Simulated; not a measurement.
# Y4Tl2, PBEsol: a self-consistent calculation at fixed positions

Program: an electronic-structure code (development build), plane waves with its own PAW datasets. The cell is a known structure type with other elements put in, then strained and with its atoms displaced. It was generated, and needn't be a real material.

## Input

Lengths are in Å, energies in eV and positions fractional. Keys for the starting density, mixing and convergence are left out.

```yaml
crystal:
  lattice:
    - [5.500867, -0.004899, 0.052665]
    - [-2.754676, 4.781474, -0.080596]
    - [0.065614, -0.078063, 6.747644]
  atoms:
    - { symbol: "Y", position: [0.349881, 0.655325, 0.765591] }
    - { symbol: "Y", position: [0.644598, 0.311702, 0.25435] }
    - { symbol: Tl, position: [0.339536, 0.675661, 0.239001] }
    - { symbol: Tl, position: [0.681162, 0.332635, 0.738776] }
    - { symbol: "Y", position: [0.010659, 0.993847, 0.003105] }
    - { symbol: "Y", position: [0.026585, 0.004942, 0.494014] }
kpoints:
  mp_grid: { grid: [4, 4, 3], shift: [0.0, 0.0, 0.5] }
magnetization:
  spin_polarized: false
scf:
  occupations: { method: methfessel_paxton, width: 0.0158 }
  lower_state_search: "off"
hamiltonian:
  pseudopotentials: { kind: paw }
  xc: pbesol
basis:
  ecutwfc: 420
```

## Result

- Free energy: -37773.5289 eV per cell, -6295.5881 eV per atom (its zero depends on the PAW datasets)
- Energy extrapolated to zero smearing: -37773.5288 eV per cell
- Valence electrons: 70
- k-points at the start of the run: 26
- Spin: not polarised

Electrons near each atom are the smooth valence density's integral over a sphere (radii in Å: Y 1.40, Tl 1.40). The spheres may overlap, only waves up to 11 Å⁻¹ are summed, and the values aren't ionic charges.

| Atom | Electrons |
|---|---|
| Y 1 | 8.81 |
| Y 2 | 8.83 |
| Tl 3 | 11.41 |
| Tl 4 | 11.40 |
| Y 5 | 8.84 |
| Y 6 | 8.83 |

Long-wave Fourier components of the smooth valence density, as its integral over the cell times exp(-iG·r), in electrons:

| h k l | d, Å | Re | Im |
|---|---|---|---|
| 0 0 1 | 6.745 | 0.64 | -0.58 |
| 0 1 0 | 4.778 | -1.13 | -0.48 |
| 1 -1 0 | 4.770 | -1.94 | -0.91 |
| 1 0 0 | 4.764 | -3.39 | -1.38 |
| 1 -1 1 | 3.947 | 2.47 | 2.13 |
| 0 1 -1 | 3.942 | -3.99 | 4.32 |
| 1 0 1 | 3.901 | -5.03 | -0.24 |
| 1 0 -1 | 3.882 | 4.51 | -1.91 |
| 0 1 1 | 3.858 | 3.43 | 0.26 |
| 1 -1 -1 | 3.844 | -2.56 | 1.88 |
| 0 0 2 | 3.373 | -15.4 | -0.50 |
| 1 -1 2 | 2.791 | 19.6 | -0.98 |
| 0 1 -2 | 2.786 | 20.2 | 0.05 |
| 1 0 2 | 2.760 | 21.3 | -1.13 |

This state isn't known to be the ground state.
